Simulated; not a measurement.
# La2Ni2O6, PBE: a self-consistent calculation at fixed positions

Program: an electronic-structure code (development build), plane waves with its own PAW datasets. The cell is strained, with displaced atoms. It was generated, and needn't be a real material.

## Input

Lengths are in Å, energies in eV and positions fractional. Keys for the starting density, mixing and convergence are left out.

```yaml
crystal:
  lattice:
    - [2.658871, 1.522024, 4.37423]
    - [-2.694146, 1.673608, 4.34161]
    - [0.113639, -3.238498, 4.373373]
  atoms:
    - { symbol: La, position: [0.231593, 0.240143, 0.261548] }
    - { symbol: La, position: [0.729016, 0.747948, 0.739468] }
    - { symbol: Ni, position: [0.982333, 0.001345, 0.023136] }
    - { symbol: Ni, position: [0.533377, 0.515545, 0.465101] }
    - { symbol: O, position: [0.79914, 0.699878, 0.243564] }
    - { symbol: O, position: [0.266236, 0.800314, 0.693402] }
    - { symbol: O, position: [0.708923, 0.222345, 0.804803] }
    - { symbol: O, position: [0.226235, 0.317069, 0.716617] }
    - { symbol: O, position: [0.753586, 0.180173, 0.293308] }
    - { symbol: O, position: [0.285464, 0.75435, 0.23168] }
kpoints:
  mp_grid: { grid: [4, 4, 4], shift: [0.0, 0.5, 0.5] }
magnetization:
  spin_polarized: false
scf:
  occupations: { method: fermi_dirac }
  lower_state_search: "off"
hamiltonian:
  pseudopotentials: { kind: paw }
  xc: pbe
basis:
  ecutwfc: 420
```

## Result

- Free energy: -27589.6583 eV per cell, -2758.9658 eV per atom (its zero depends on the PAW datasets)
- Energy extrapolated to zero smearing: -27589.5946 eV per cell
- Valence electrons: 94
- k-points at the start of the run: 32
- Spin: not polarised

Electrons near each atom are the smooth valence density's integral over a sphere (radii in Å: La 1.40, Ni 1.38, O 0.95). The spheres may overlap, only waves up to 11 Å⁻¹ are summed, and the values aren't ionic charges.

| Atom | Electrons |
|---|---|
| La 1 | 8.22 |
| La 2 | 8.20 |
| Ni 3 | 18.78 |
| Ni 4 | 18.86 |
| O 5 | 5.78 |
| O 6 | 5.67 |
| O 7 | 5.64 |
| O 8 | 5.61 |
| O 9 | 5.78 |
| O 10 | 5.68 |

Long-wave Fourier components of the smooth valence density, as its integral over the cell times exp(-iG·r), in electrons:

| h k l | d, Å | Re | Im |
|---|---|---|---|
| 0 0 1 | 4.541 | -2.52 | -6.09 |
| 0 1 0 | 4.480 | 1.58 | 1.90 |
| 1 1 1 | 4.363 | 0.07 | 0.88 |
| 1 0 0 | 4.326 | -0.40 | 4.59 |
| 1 0 1 | 3.891 | 27.6 | -0.54 |
| 1 1 0 | 3.875 | 26.4 | -2.63 |
| 0 1 1 | 3.735 | 27.6 | -1.60 |
| 0 1 -1 | 2.829 | 23.5 | -2.02 |
| 1 1 2 | 2.717 | 23.7 | 1.77 |
| 1 0 -1 | 2.693 | 21.9 | 2.24 |
| 1 2 1 | 2.685 | 24.8 | -1.65 |
| 1 -1 0 | 2.673 | 22.5 | 1.89 |
| 2 1 1 | 2.670 | 23.2 | -0.49 |
| 1 0 2 | 2.386 | -7.75 | -4.98 |

This state isn't known to be the ground state.
